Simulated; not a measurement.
# Er2Cl2O4H4, a composed functional: a self-consistent calculation at fixed positions

Program: an electronic-structure code (development build), plane waves with its own PAW datasets. The cell is a slab in vacuum. It was generated, and needn't be a real material.

## Input

Lengths are in Å, energies in eV and positions fractional. Keys for the starting density, mixing and convergence are left out.

```yaml
crystal:
  lattice:
    - [6.653067, 0.0, 0.0]
    - [-1.877233, 5.999977, 0.0]
    - [0.0, 0.0, 18.89278128]
  atoms:
    - { symbol: Er, position: [0.110207, 0.290179, 0.44990729] }
    - { symbol: Er, position: [0.896119, 0.739809, 0.54645197] }
    - { symbol: Cl, position: [0.434344, 0.26232, 0.54667389] }
    - { symbol: Cl, position: [0.570871, 0.779304, 0.45404386] }
    - { symbol: O, position: [0.904237, 0.1281, 0.5465586] }
    - { symbol: O, position: [0.089958, 0.905346, 0.4502765] }
    - { symbol: H, position: [0.773065, 0.166641, 0.54603211] }
    - { symbol: H, position: [0.228886, 0.874413, 0.45095093] }
    - { symbol: O, position: [0.155228, 0.568088, 0.54502846] }
    - { symbol: O, position: [0.845686, 0.450531, 0.45267567] }
    - { symbol: H, position: [0.290173, 0.683606, 0.55009271] }
    - { symbol: H, position: [0.695781, 0.354776, 0.45243242] }
kpoints:
  mp_grid: { grid: [3, 3, 1], shift: [0.5, 0.0, 0.0] }
magnetization:
  spin_polarized: false
scf:
  occupations: { method: gaussian, width: 0.1809 }
  lower_state_search: standard
hamiltonian:
  pseudopotentials: { kind: paw }
  xc: { exchange: r2scan, correlation: pbe }
efield:
  axis: 3
  dipole_correction: true
basis:
  ecutwfc: 500
```

## Result

- Free energy: -28703.8560 eV per cell, -2391.9880 eV per atom (its zero depends on the PAW datasets)
- Energy extrapolated to zero smearing: -28703.5638 eV per cell
- Valence electrons: 86
- k-points at the start of the run: 5
- Spin: not polarised

Electrons near each atom are the smooth valence density's integral over a sphere (radii in Å: Er 1.40, Cl 1.28, O 0.95, H 0.66). The spheres may overlap, only waves up to 11 Å⁻¹ are summed, and the values aren't ionic charges.

| Atom | Electrons |
|---|---|
| Er 1 | 19.74 |
| Er 2 | 19.74 |
| Cl 3 | 6.22 |
| Cl 4 | 6.22 |
| O 5 | 5.84 |
| O 6 | 5.83 |
| H 7 | 1.04 |
| H 8 | 0.97 |
| O 9 | 5.83 |
| O 10 | 5.81 |
| H 11 | 1.04 |
| H 12 | 0.98 |

Long-wave Fourier components of the smooth valence density, as the integral over the cell of the density times exp(-iG·r), in electrons:

| h k l | d, Å | Re | Im |
|---|---|---|---|
| 0 0 1 | 18.893 | -81.2 | -0.64 |
| 0 0 2 | 9.446 | 67.9 | 1.07 |
| 1 0 0 | 6.349 | 34.9 | -0.25 |
| 0 0 3 | 6.298 | -48.4 | -1.15 |
| 1 0 1 | 6.019 | -37.6 | -0.25 |
| 1 0 -1 | 6.019 | -28.5 | 0.55 |
| 0 1 0 | 6.000 | -7.09 | 0.15 |
| 0 1 1 | 5.718 | 0.44 | 0.18 |
| 0 1 -1 | 5.718 | 13.0 | -0.69 |
| 1 0 2 | 5.270 | 36.4 | 0.77 |
| 1 0 -2 | 5.270 | 19.4 | -0.54 |
| 1 -1 0 | 5.205 | 14.0 | 1.43 |
| 0 1 2 | 5.065 | 6.19 | -0.29 |
| 0 1 -2 | 5.065 | -17.7 | 1.38 |

This state isn't known to be the ground state. Spin polarisation was switched off, and a magnetic state may lie much lower.
